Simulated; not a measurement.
# TeS2, a composed functional: a self-consistent calculation at fixed positions

Program: an electronic-structure code (development build), plane waves with its own PAW datasets. The cell is a crystal's, with a point defect. It was generated, and needn't be a real material.

## Input

Lengths are in Å, energies in eV and positions fractional. Keys for the starting density, mixing and convergence are left out.

```yaml
crystal:
  lattice:
    - [1.892293, 3.490621, 0.014895]
    - [-2.097095, 3.608864, -0.01153]
    - [0.115211, -2.363043, 7.141275]
  atoms:
    - { symbol: Te, position: [0.44396, 0.5836, 0.479947] }
    - { symbol: S, position: [0.272808, 0.266979, 0.804633] }
    - { symbol: S, position: [0.72832, 0.699219, 0.213578] }
kpoints:
  mp_grid: { grid: [5, 5, 3], shift: [0.0, 0.0, 0.0] }
magnetization:
  spin_polarized: false
scf:
  occupations: { method: gaussian, width: 0.0328 }
  lower_state_search: "off"
hamiltonian:
  pseudopotentials: { kind: paw }
  xc: { exchange: r2scan, correlation: pbe }
basis:
  ecutwfc: 500
```

## Result

- Free energy: -8802.8385 eV per cell, -2934.2795 eV per atom (its zero depends on the PAW datasets)
- Energy extrapolated to zero smearing: -8802.8385 eV per cell
- Valence electrons: 28
- k-points at the start of the run: 38
- Spin: not polarised

Electrons near each atom are the smooth valence density's integral over a sphere (radii in Å: Te 1.40, S 1.32). The spheres may overlap, only waves up to 11 Å⁻¹ are summed, and the values aren't ionic charges.

| Atom | Electrons |
|---|---|
| Te 1 | 13.60 |
| S 2 | 4.83 |
| S 3 | 4.93 |

Long-wave Fourier components of the smooth valence density, as its integral over the cell times exp(-iG·r), in electrons:

| h k l | d, Å | Re | Im |
|---|---|---|---|
| 0 0 1 | 7.142 | -11.1 | -1.86 |
| 0 0 2 | 3.571 | 4.53 | 3.29 |
| 0 1 0 | 3.509 | -10.3 | 4.91 |
| 1 1 -1 | 3.497 | -9.46 | 3.00 |
| 0 1 -1 | 3.393 | 2.11 | -7.14 |
| 1 1 0 | 3.367 | 4.29 | -2.36 |
| 1 0 0 | 3.354 | -10.3 | -3.38 |
| 1 0 -1 | 3.221 | 3.96 | 1.90 |
| 1 1 -2 | 2.954 | 13.0 | -2.76 |
| 0 1 1 | 2.952 | 12.7 | -3.38 |
| 1 0 1 | 2.880 | 12.2 | 3.88 |
| 0 1 -2 | 2.755 | -7.40 | 5.63 |
| 1 1 1 | 2.734 | -10.9 | 0.28 |
| 1 0 -2 | 2.643 | -9.72 | -1.02 |

This state isn't known to be the ground state.
